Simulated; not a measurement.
# Ir2Br2O2, PBE +U: a self-consistent calculation at fixed positions

Program: an electronic-structure code (development build), plane waves with its own PAW datasets. The cell is a known structure type with other elements put in, then strained and with its atoms displaced. It was generated, and needn't be a real material.

## Input

Lengths are in Å, energies in eV and positions fractional. Keys for the starting density, mixing and convergence are left out.

```yaml
crystal:
  lattice:
    - [4.076748, 0.046864, -0.042151]
    - [0.098155, 8.188997, -0.171797]
    - [-0.036821, -0.071652, 3.515886]
  atoms:
    - { symbol: Ir, position: [0.203441, 0.092979, 0.745043], spin: 1.0 }
    - { symbol: Ir, position: [0.786908, 0.86714, 0.256945], spin: -1.0 }
    - { symbol: Br, position: [0.278977, 0.329809, 0.234485] }
    - { symbol: Br, position: [0.793828, 0.643784, 0.748607] }
    - { symbol: O, position: [0.316941, 0.969911, 0.24263] }
    - { symbol: O, position: [0.760225, 0.067466, 0.771486] }
kpoints:
  mp_grid: { grid: [5, 3, 5], shift: [0.0, 0.0, 0.0] }
magnetization:
  spin_polarized: true
scf:
  occupations: { method: fermi_dirac }
hamiltonian:
  pseudopotentials: { kind: paw }
  xc: pbe
  hubbard:
    projectors: all-electron-ortho-atomic
    sites: [{ species: Ir, l: d, u_eff: 3.85 }]
    double_counting: amf
basis:
  ecutwfc: 420
```

## Result

- Free energy: -30568.3057 eV per cell, -5094.7176 eV per atom (its zero depends on the PAW datasets)
- Energy extrapolated to zero smearing: -30568.3026 eV per cell
- Valence electrons: 60
- k-points at the start of the run: 38
- Spin: collinear
- Total spin moment of the cell: about 0.0 μB

Electrons near each atom are the smooth valence density's integral over a sphere (radii in Å: Ir 1.40, Br 1.40, O 0.95). The spheres may overlap, only waves up to 11 Å⁻¹ are summed, and the values aren't ionic charges. The spin moments are the program's own, from other spheres that don't overlap.

| Atom | Electrons | Spin moment, μB |
|---|---|---|
| Ir 1 | 16.16 | 0.01 |
| Ir 2 | 15.62 | 0.01 |
| Br 3 | 6.07 | -0.02 |
| Br 4 | 6.10 | 0.01 |
| O 5 | 5.68 | -0.01 |
| O 6 | 5.70 | -0.02 |

Long-wave Fourier components of the smooth valence density, as its integral over the cell times exp(-iG·r), in electrons:

| h k l | d, Å | Re | Im |
|---|---|---|---|
| 0 1 0 | 8.182 | 27.6 | 1.06 |
| 0 2 0 | 4.091 | 8.21 | -1.51 |
| 1 0 0 | 4.075 | 5.02 | 0.54 |
| 1 1 0 | 3.682 | -15.2 | -0.97 |
| 1 -1 0 | 3.615 | 20.0 | -2.99 |
| 0 0 1 | 3.513 | 0.38 | 0.02 |
| 0 1 -1 | 3.277 | -10.9 | -1.64 |
| 0 1 1 | 3.181 | 10.9 | 0.27 |
| 1 2 0 | 2.921 | -8.78 | -6.82 |
| 1 -2 0 | 2.855 | 7.83 | -2.30 |
| 0 3 0 | 2.727 | 0.39 | -4.03 |
| 0 2 -1 | 2.721 | -25.4 | -4.23 |
| 1 0 -1 | 2.688 | -5.20 | -3.46 |
| 1 0 1 | 2.635 | 4.63 | 3.43 |

This state isn't known to be the ground state.
